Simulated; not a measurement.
# Cd2H4O4, a composed functional: a self-consistent calculation at fixed positions

Program: an electronic-structure code (development build), plane waves with its own PAW datasets. The cell is strained, with displaced atoms. It was generated, and needn't be a real material.

## Input

Lengths are in Å, energies in eV and positions fractional. Keys for the starting density, mixing and convergence are left out.

```yaml
crystal:
  lattice:
    - [-0.102504, 0.007452, 3.382398]
    - [5.60842, 0.061104, -0.021788]
    - [2.808101, 5.223245, 1.692962]
  atoms:
    - { symbol: Cd, position: [0.884218, 0.85123, 0.306807] }
    - { symbol: Cd, position: [0.138154, 0.155177, 0.698146] }
    - { symbol: H, position: [0.143883, 0.692256, 0.667114] }
    - { symbol: H, position: [0.824258, 0.376161, 0.323893] }
    - { symbol: H, position: [0.830732, 0.493679, 0.002037] }
    - { symbol: O, position: [0.473207, 0.118464, 0.002075] }
    - { symbol: O, position: [0.178689, 0.605875, 0.559489] }
    - { symbol: O, position: [0.786458, 0.171927, 0.453279] }
    - { symbol: H, position: [0.255465, 0.666052, 0.006731] }
    - { symbol: O, position: [0.935618, 0.676187, 0.003912] }
kpoints:
  mp_grid: { grid: [6, 4, 4], shift: [0.5, 0.5, 0.0] }
magnetization:
  spin_polarized: false
scf:
  occupations: { method: fermi_dirac }
  lower_state_search: "off"
hamiltonian:
  pseudopotentials: { kind: paw }
  xc: { exchange: r2scan, correlation: pbe }
basis:
  ecutwfc: 500
```

## Result

- Free energy: -18872.5078 eV per cell, -1887.2508 eV per atom (its zero depends on the PAW datasets)
- Energy extrapolated to zero smearing: -18872.5076 eV per cell
- Valence electrons: 68
- k-points at the start of the run: 48
- Spin: not polarised

Electrons near each atom are the smooth valence density's integral over a sphere (radii in Å: Cd 1.40, H 0.66, O 0.95). The spheres may overlap, only waves up to 11 Å⁻¹ are summed, and the values aren't ionic charges.

| Atom | Electrons |
|---|---|
| Cd 1 | 18.76 |
| Cd 2 | 18.74 |
| H 3 | 1.06 |
| H 4 | 0.94 |
| H 5 | 0.79 |
| O 6 | 5.57 |
| O 7 | 5.90 |
| O 8 | 5.84 |
| H 9 | 0.78 |
| O 10 | 5.86 |

Long-wave Fourier components of the smooth valence density, as its integral over the cell times exp(-iG·r), in electrons:

| h k l | d, Å | Re | Im |
|---|---|---|---|
| 0 0 1 | 5.188 | -10.1 | 0.33 |
| 0 1 1 | 4.976 | 18.5 | 0.13 |
| 0 1 0 | 4.887 | 17.6 | -0.19 |
| 1 0 1 | 3.220 | 12.7 | -0.08 |
| 1 0 0 | 3.211 | 23.1 | -0.02 |
| 0 1 2 | 2.972 | -20.7 | 4.89 |
| 1 -1 0 | 2.940 | 14.2 | -4.90 |
| 0 1 -1 | 2.915 | -20.5 | 4.28 |
| 1 1 1 | 2.853 | 11.6 | -3.34 |
| 0 2 1 | 2.802 | 26.3 | -1.18 |
| 0 0 2 | 2.594 | -4.07 | -0.30 |
| 1 -1 -1 | 2.566 | -1.00 | -10.8 |
| 1 -1 1 | 2.550 | -8.04 | -10.9 |
| 1 1 2 | 2.516 | -10.9 | 11.4 |

This state isn't known to be the ground state.
